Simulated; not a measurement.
# HoAg2S4P, r2SCAN: a self-consistent calculation at fixed positions

Program: an electronic-structure code (development build), plane waves with its own PAW datasets. The cell is a known structure type with other elements put in, at an estimated volume. It was generated, and needn't be a real material.

## Input

Lengths are in Å, energies in eV and positions fractional. Keys for the starting density, mixing and convergence are left out.

```yaml
crystal:
  lattice:
    - [-3.30988389, 3.30988389, 4.05588173]
    - [3.30988389, -3.30988389, 4.05588173]
    - [3.30988389, 3.30988389, -4.05588173]
  atoms:
    - { symbol: Ho, position: [0.0, 0.0, 0.0] }
    - { symbol: Ag, position: [0.75, 0.25, 0.5] }
    - { symbol: Ag, position: [0.25, 0.75, 0.5] }
    - { symbol: S, position: [0.857, 0.459, 0.0] }
    - { symbol: S, position: [0.541, 0.541, 0.398] }
    - { symbol: S, position: [0.459, 0.857, 0.0] }
    - { symbol: S, position: [0.143, 0.143, 0.602] }
    - { symbol: P, position: [0.5, 0.5, 0.0] }
kpoints:
  mp_grid: { grid: [4, 4, 4], shift: [0.0, 0.0, 0.0] }
magnetization:
  spin_polarized: true
scf:
  occupations: { method: fermi_dirac }
hamiltonian:
  pseudopotentials: { kind: paw }
  xc: r2scan
basis:
  ecutwfc: 500
```

## Result

- Free energy: -30926.5192 eV per cell, -3865.8149 eV per atom (its zero depends on the PAW datasets)
- Energy extrapolated to zero smearing: -30926.4468 eV per cell
- Valence electrons: 88
- k-points at the start of the run: 36 (the crystal's symmetry wasn't imposed)
- Spin: collinear
- Total spin moment of the cell: about 3.5 μB

Electrons near each atom are the smooth valence density's integral over a sphere (radii in Å: Ho 1.40, Ag 1.40, S 1.32, P 1.39). The spheres may overlap, only waves up to 11 Å⁻¹ are summed, and the values aren't ionic charges. The spin moments are the program's own, from other spheres that don't overlap.

| Atom | Electrons | Spin moment, μB |
|---|---|---|
| Ho 1 | 18.69 | 3.30 |
| Ag 2 | 18.13 | 0.01 |
| Ag 3 | 18.13 | 0.01 |
| S 4 | 5.40 | 0.03 |
| S 5 | 5.40 | 0.03 |
| S 6 | 5.40 | 0.03 |
| S 7 | 5.40 | 0.03 |
| P 8 | 4.59 | 0.04 |

Long-wave Fourier components of the smooth valence density, as its integral over the cell times exp(-iG·r), in electrons:

| h k l | d, Å | Re | Im |
|---|---|---|---|
| 0 1 0 | 5.129 | 10.9 | 0.00 |
| 0 1 -1 | 5.129 | 10.9 | 0.00 |
| 1 0 0 | 5.129 | 10.9 | 0.00 |
| 1 0 -1 | 5.129 | 10.9 | 0.00 |
| 0 0 1 | 4.681 | -10.1 | 0.00 |
| 1 -1 0 | 4.681 | -10.1 | 0.00 |
| 1 1 -1 | 4.056 | -17.6 | 0.00 |
| 1 -1 1 | 3.310 | 33.5 | 0.00 |
| 1 -1 -1 | 3.310 | 33.5 | 0.00 |
| 0 2 -1 | 3.065 | 40.7 | 9.00 |
| 1 1 0 | 3.065 | 40.7 | -9.00 |
| 1 1 -2 | 3.065 | 40.7 | -9.00 |
| 2 0 -1 | 3.065 | 40.7 | 9.00 |
| 2 -1 0 | 2.781 | 12.8 | -4.39 |

This state isn't known to be the ground state. An open f shell has many self-consistent states, and a run often ends in a higher one.
